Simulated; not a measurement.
# Pt4H3, r2SCAN: a self-consistent calculation at fixed positions

Program: an electronic-structure code (development build), plane waves with its own PAW datasets. The cell is a known structure type with other elements put in, at an estimated volume. It was generated, and needn't be a real material.

## Input

Lengths are in Å, energies in eV and positions fractional. Keys for the starting density, mixing and convergence are left out.

```yaml
crystal:
  lattice:
    - [4.048503, 0.0, 0.0]
    - [0.0, 4.048503, 0.0]
    - [0.0, 0.0, 4.048503]
  atoms:
    - { symbol: Pt, position: [0.5, 0.5, 0.5] }
    - { symbol: Pt, position: [0.5, 0.0, 0.0] }
    - { symbol: Pt, position: [0.0, 0.5, 0.0] }
    - { symbol: Pt, position: [0.0, 0.0, 0.5] }
    - { symbol: H, position: [0.5, 0.5, 0.0] }
    - { symbol: H, position: [0.0, 0.5, 0.5] }
    - { symbol: H, position: [0.5, 0.0, 0.5] }
kpoints:
  mp_grid: { grid: [5, 5, 5], shift: [0.0, 0.0, 0.0] }
magnetization:
  spin_polarized: false
scf:
  occupations: { method: fermi_dirac }
  lower_state_search: "off"
hamiltonian:
  pseudopotentials: { kind: paw }
  xc: r2scan
basis:
  ecutwfc: 500
```

## Result

- Free energy: -50193.1866 eV per cell, -7170.4552 eV per atom (its zero depends on the PAW datasets)
- Energy extrapolated to zero smearing: -50193.1591 eV per cell
- Valence electrons: 75
- k-points at the start of the run: 10
- Spin: not polarised

Electrons near each atom are the smooth valence density's integral over a sphere (radii in Å: Pt 1.40, H 0.66). The spheres may overlap, only waves up to 11 Å⁻¹ are summed, and the values aren't ionic charges.

| Atom | Electrons |
|---|---|
| Pt 1 | 17.22 |
| Pt 2 | 17.16 |
| Pt 3 | 17.16 |
| Pt 4 | 17.16 |
| H 5 | 0.63 |
| H 6 | 0.63 |
| H 7 | 0.63 |

Long-wave Fourier components of the smooth valence density, as its integral over the cell times exp(-iG·r), in electrons:

| h k l | d, Å | Re | Im |
|---|---|---|---|
| 0 0 1 | 4.048 | -0.67 | 0.00 |
| 0 1 0 | 4.048 | -0.67 | 0.00 |
| 1 0 0 | 4.048 | -0.67 | 0.00 |
| 0 1 1 | 2.863 | -0.54 | 0.00 |
| 0 1 -1 | 2.863 | -0.54 | 0.00 |
| 1 0 1 | 2.863 | -0.54 | 0.00 |
| 1 0 -1 | 2.863 | -0.54 | 0.00 |
| 1 1 0 | 2.863 | -0.54 | 0.00 |
| 1 -1 0 | 2.863 | -0.54 | 0.00 |
| 1 1 1 | 2.337 | -31.4 | 0.00 |
| 1 1 -1 | 2.337 | -31.4 | 0.00 |
| 1 -1 1 | 2.337 | -31.4 | 0.00 |
| 1 -1 -1 | 2.337 | -31.4 | 0.00 |
| 0 0 2 | 2.024 | 27.3 | 0.00 |

This state isn't known to be the ground state.
